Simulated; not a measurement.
# HoSn, HSE06: a self-consistent calculation at fixed positions

Program: an electronic-structure code (development build), plane waves with its own PAW datasets. The cell is a known structure type with other elements put in, at an estimated volume. It was generated, and needn't be a real material.

## Input

Lengths are in Å, energies in eV and positions fractional. Keys for the starting density, mixing and convergence are left out.

```yaml
crystal:
  lattice:
    - [0.0, 2.95150945, 2.95150945]
    - [2.95150945, 0.0, 2.95150945]
    - [2.95150945, 2.95150945, 0.0]
  atoms:
    - { symbol: Ho, position: [0.0, 0.0, 0.0], spin: 4.0 }
    - { symbol: Sn, position: [0.5, 0.5, 0.5], spin: 0.0 }
kpoints:
  mp_grid: { grid: [3, 3, 3], shift: [0, 0, 0] }
magnetization:
  spin_polarized: true
scf:
  occupations: { method: fermi_dirac, width: 0.0708 }
hamiltonian:
  pseudopotentials: { kind: paw }
  xc: hse06
basis:
  ecutwfc: 420
```

## Result

The hybrid ran on the mesh above. Its free energy and density were then corrected to a 5×5×5 mesh, by adding the change that a PBE run showed between the two meshes.

- Free energy: -17349.0998 eV per cell, -8674.5499 eV per atom (its zero depends on the PAW datasets)
- Valence electrons: 35
- Spin: collinear
- Total spin moment of the cell: about 4.0 μB

Electrons near each atom are the smooth valence density's integral over a sphere (radii in Å: Ho 1.40, Sn 1.40). The spheres may overlap, only waves up to 11 Å⁻¹ are summed, and the values aren't ionic charges. The spin moments are the program's own, from other spheres that don't overlap.

| Atom | Electrons | Spin moment, μB |
|---|---|---|
| Ho 1 | 18.86 | 4.07 |
| Sn 2 | 12.53 | -0.03 |

Long-wave Fourier components of the smooth valence density, as its integral over the cell times exp(-iG·r), in electrons:

| h k l | d, Å | Re | Im |
|---|---|---|---|
| 0 0 1 | 3.408 | 5.43 | 0.00 |
| 0 1 0 | 3.408 | 5.43 | 0.00 |
| 1 0 0 | 3.408 | 5.43 | 0.00 |
| 1 1 1 | 3.408 | 5.43 | 0.00 |
| 0 1 1 | 2.951 | 21.2 | 0.00 |
| 1 0 1 | 2.951 | 21.2 | 0.00 |
| 1 1 0 | 2.951 | 21.2 | 0.00 |
| 0 1 -1 | 2.087 | 15.2 | 0.00 |
| 1 0 -1 | 2.087 | 15.2 | 0.00 |
| 1 1 2 | 2.087 | 15.2 | 0.00 |
| 1 2 1 | 2.087 | 15.2 | 0.00 |
| 1 -1 0 | 2.087 | 15.2 | 0.00 |
| 2 1 1 | 2.087 | 15.2 | 0.00 |
| 1 1 -1 | 1.780 | 3.58 | 0.00 |

This state isn't known to be the ground state. A hybrid can settle in a wrong state on a partly filled d or f shell, so these values are doubtful.
